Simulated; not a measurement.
# YAuGa3, a composed functional: a self-consistent calculation at fixed positions

Program: an electronic-structure code (development build), plane waves with its own PAW datasets. The cell is a known structure type with other elements put in, at an estimated volume. It was generated, and needn't be a real material.

## Input

Lengths are in Å, energies in eV and positions fractional. Keys for the starting density, mixing and convergence are left out.

```yaml
crystal:
  lattice:
    - [0.0, 4.292675, 0.0]
    - [4.292675, 0.0, 0.0]
    - [2.146337, 2.146337, -5.348505]
  atoms:
    - { symbol: "Y", position: [0.1486, 0.1486, 0.7028] }
    - { symbol: Au, position: [0.51808, 0.51808, 0.96384] }
    - { symbol: Ga, position: [0.89842, 0.39842, 0.20316] }
    - { symbol: Ga, position: [0.39842, 0.89842, 0.20316] }
    - { symbol: Ga, position: [0.7444, 0.7444, 0.5112] }
kpoints:
  mp_grid: { grid: [5, 5, 4], shift: [0.0, 0.0, 0.0] }
magnetization:
  spin_polarized: false
scf:
  occupations: { method: fermi_dirac }
  lower_state_search: "off"
hamiltonian:
  pseudopotentials: { kind: paw }
  xc: { exchange: rpbe, correlation: vwn5 }
basis:
  ecutwfc: 420
```

## Result

- Free energy: -28628.9865 eV per cell, -5725.7973 eV per atom (its zero depends on the PAW datasets)
- Energy extrapolated to zero smearing: -28628.9657 eV per cell
- Valence electrons: 69
- k-points at the start of the run: 33
- Spin: not polarised

Electrons near each atom are the smooth valence density's integral over a sphere (radii in Å: Y 1.40, Au 1.40, Ga 1.40). The spheres may overlap, only waves up to 11 Å⁻¹ are summed, and the values aren't ionic charges.

| Atom | Electrons |
|---|---|
| Y 1 | 8.79 |
| Au 2 | 18.24 |
| Ga 3 | 12.20 |
| Ga 4 | 12.20 |
| Ga 5 | 12.25 |

Long-wave Fourier components of the smooth valence density, as its integral over the cell times exp(-iG·r), in electrons:

| h k l | d, Å | Re | Im |
|---|---|---|---|
| 0 0 1 | 5.348 | 8.55 | -9.37 |
| 0 1 0 | 3.984 | -10.5 | 6.55 |
| 0 1 1 | 3.984 | -10.5 | -6.55 |
| 1 0 0 | 3.984 | -10.5 | 6.55 |
| 1 0 1 | 3.984 | -10.5 | -6.55 |
| 1 -1 0 | 3.035 | 7.86 | 0.00 |
| 1 1 1 | 3.035 | 7.86 | 0.00 |
| 0 1 2 | 2.743 | -13.7 | 6.60 |
| 0 1 -1 | 2.743 | -13.7 | -6.59 |
| 1 0 2 | 2.743 | -13.7 | 6.60 |
| 1 0 -1 | 2.743 | -13.7 | -6.59 |
| 0 0 2 | 2.674 | -0.05 | -8.50 |
| 1 -1 1 | 2.640 | -4.56 | 23.3 |
| 1 -1 -1 | 2.640 | -4.56 | -23.3 |

This state isn't known to be the ground state.
